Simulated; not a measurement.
# Ga2S4Li2, r2SCAN: a self-consistent calculation at fixed positions

Program: an electronic-structure code (development build), plane waves with its own PAW datasets. The cell is a known structure type with other elements put in, then strained and with its atoms displaced. It was generated, and needn't be a real material.

## Input

Lengths are in Å, energies in eV and positions fractional. Keys for the starting density, mixing and convergence are left out.

```yaml
crystal:
  lattice:
    - [-0.017209, 5.333414, -0.017943]
    - [5.842591, -2.685784, -0.050896]
    - [2.120173, 0.009766, -4.860346]
  atoms:
    - { symbol: Ga, position: [0.566442, 0.550397, 0.670131] }
    - { symbol: Ga, position: [0.034839, 0.560798, 0.141075] }
    - { symbol: S, position: [0.561542, 0.517481, 0.258586] }
    - { symbol: S, position: [0.952286, 0.454591, 0.762468] }
    - { symbol: S, position: [0.699494, 0.970577, 0.454188] }
    - { symbol: S, position: [0.247501, 0.001943, 0.987553] }
    - { symbol: Li, position: [0.766705, 0.993692, 0.998891] }
    - { symbol: Li, position: [0.208565, 0.9679, 0.498524] }
kpoints:
  mp_grid: { grid: [4, 4, 4], shift: [0.5, 0.0, 0.5] }
magnetization:
  spin_polarized: false
scf:
  occupations: { method: fermi_dirac }
  lower_state_search: "off"
hamiltonian:
  pseudopotentials: { kind: paw }
  xc: r2scan
basis:
  ecutwfc: 500
```

## Result

- Free energy: -11619.9049 eV per cell, -1452.4881 eV per atom (its zero depends on the PAW datasets)
- Energy extrapolated to zero smearing: -11619.8664 eV per cell
- Valence electrons: 56
- k-points at the start of the run: 32
- Spin: not polarised

Electrons near each atom are the smooth valence density's integral over a sphere (radii in Å: Ga 1.40, S 1.32, Li 1.40). The spheres may overlap, only waves up to 11 Å⁻¹ are summed, and the values aren't ionic charges.

| Atom | Electrons |
|---|---|
| Ga 1 | 12.01 |
| Ga 2 | 11.85 |
| S 3 | 5.35 |
| S 4 | 5.34 |
| S 5 | 5.30 |
| S 6 | 5.27 |
| Li 7 | 2.80 |
| Li 8 | 2.58 |

Long-wave Fourier components of the smooth valence density, as the integral over the cell of the density times exp(-iG·r), in electrons:

| h k l | d, Å | Re | Im |
|---|---|---|---|
| 0 1 0 | 5.323 | -15.8 | 8.29 |
| 0 0 1 | 4.838 | 1.93 | 0.15 |
| 1 -1 0 | 4.785 | -0.07 | -4.20 |
| 1 0 0 | 4.752 | 0.29 | 4.88 |
| 0 1 1 | 4.651 | 0.92 | -2.33 |
| 1 0 1 | 3.764 | 8.19 | -14.6 |
| 1 -1 -1 | 3.752 | -10.7 | -12.8 |
| 1 -1 1 | 3.135 | -10.1 | 7.17 |
| 1 0 -1 | 3.109 | 14.4 | 3.97 |
| 1 -2 -1 | 3.026 | 2.60 | 10.7 |
| 0 1 -1 | 3.018 | -2.34 | 1.36 |
| 1 1 1 | 3.015 | 2.67 | 12.1 |
| 1 -2 0 | 2.966 | -0.77 | 2.50 |
| 1 1 0 | 2.943 | -0.90 | -3.70 |

This state isn't known to be the ground state.
